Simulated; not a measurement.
# Ta2Mn4, HSE06: a self-consistent calculation at fixed positions

Program: an electronic-structure code (development build), plane waves with its own PAW datasets. The cell is a known structure type with other elements put in, at an estimated volume. It was generated, and needn't be a real material.

## Input

Lengths are in Å, energies in eV and positions fractional. Keys for the starting density, mixing and convergence are left out.

```yaml
crystal:
  lattice:
    - [0.0, 3.455702, 3.455702]
    - [3.455702, 0.0, 3.455702]
    - [3.455702, 3.455702, 0.0]
  atoms:
    - { symbol: Ta, position: [0.0, 0.0, 0.0] }
    - { symbol: Ta, position: [0.25, 0.25, 0.25] }
    - { symbol: Mn, position: [0.625, 0.625, 0.625] }
    - { symbol: Mn, position: [0.125, 0.625, 0.625] }
    - { symbol: Mn, position: [0.625, 0.625, 0.125] }
    - { symbol: Mn, position: [0.625, 0.125, 0.625] }
kpoints:
  mp_grid: { grid: [3, 3, 3], shift: [0, 0, 0] }
magnetization:
  spin_polarized: false
scf:
  occupations: { method: fermi_dirac }
hamiltonian:
  pseudopotentials: { kind: paw }
  xc: hse06
basis:
  ecutwfc: 420
```

## Result

The hybrid ran on the mesh above. Its free energy and density were then corrected to a 5×5×5 mesh, by adding the change that a PBE run showed between the two meshes.

- Free energy: -35450.6041 eV per cell, -5908.4340 eV per atom (its zero depends on the PAW datasets)
- Valence electrons: 86
- k-points at the start of the run: 4
- Spin: not polarised

Electrons near each atom are the smooth valence density's integral over a sphere (radii in Å: Ta 1.40, Mn 1.40). The spheres may overlap, only waves up to 11 Å⁻¹ are summed, and the values aren't ionic charges.

| Atom | Electrons |
|---|---|
| Ta 1 | 11.12 |
| Ta 2 | 11.12 |
| Mn 3 | 15.09 |
| Mn 4 | 15.09 |
| Mn 5 | 15.09 |
| Mn 6 | 15.09 |

Long-wave Fourier components of the smooth valence density, as the integral over the cell of the density times exp(-iG·r), in electrons:

| h k l | d, Å | Re | Im |
|---|---|---|---|
| 0 1 0 | 3.990 | -8.47 | 8.47 |
| 1 0 0 | 3.990 | -8.47 | 8.47 |
| 0 0 1 | 3.990 | -8.47 | 8.47 |
| 1 1 1 | 3.990 | -8.47 | -8.47 |
| 1 -1 0 | 2.444 | 9.74 | 0.00 |
| 0 1 -1 | 2.444 | 9.74 | 0.00 |
| 1 0 -1 | 2.444 | 9.74 | 0.00 |
| 1 2 1 | 2.444 | 9.74 | 0.00 |
| 2 1 1 | 2.444 | 9.74 | 0.00 |
| 1 1 2 | 2.444 | 9.74 | 0.00 |
| 0 2 1 | 2.084 | 14.6 | 14.6 |
| 2 0 1 | 2.084 | 14.6 | 14.6 |
| 1 1 -1 | 2.084 | 14.6 | -14.6 |
| 1 2 0 | 2.084 | 14.6 | 14.6 |

This state isn't known to be the ground state. Spin polarisation was switched off, and a magnetic state may lie much lower.
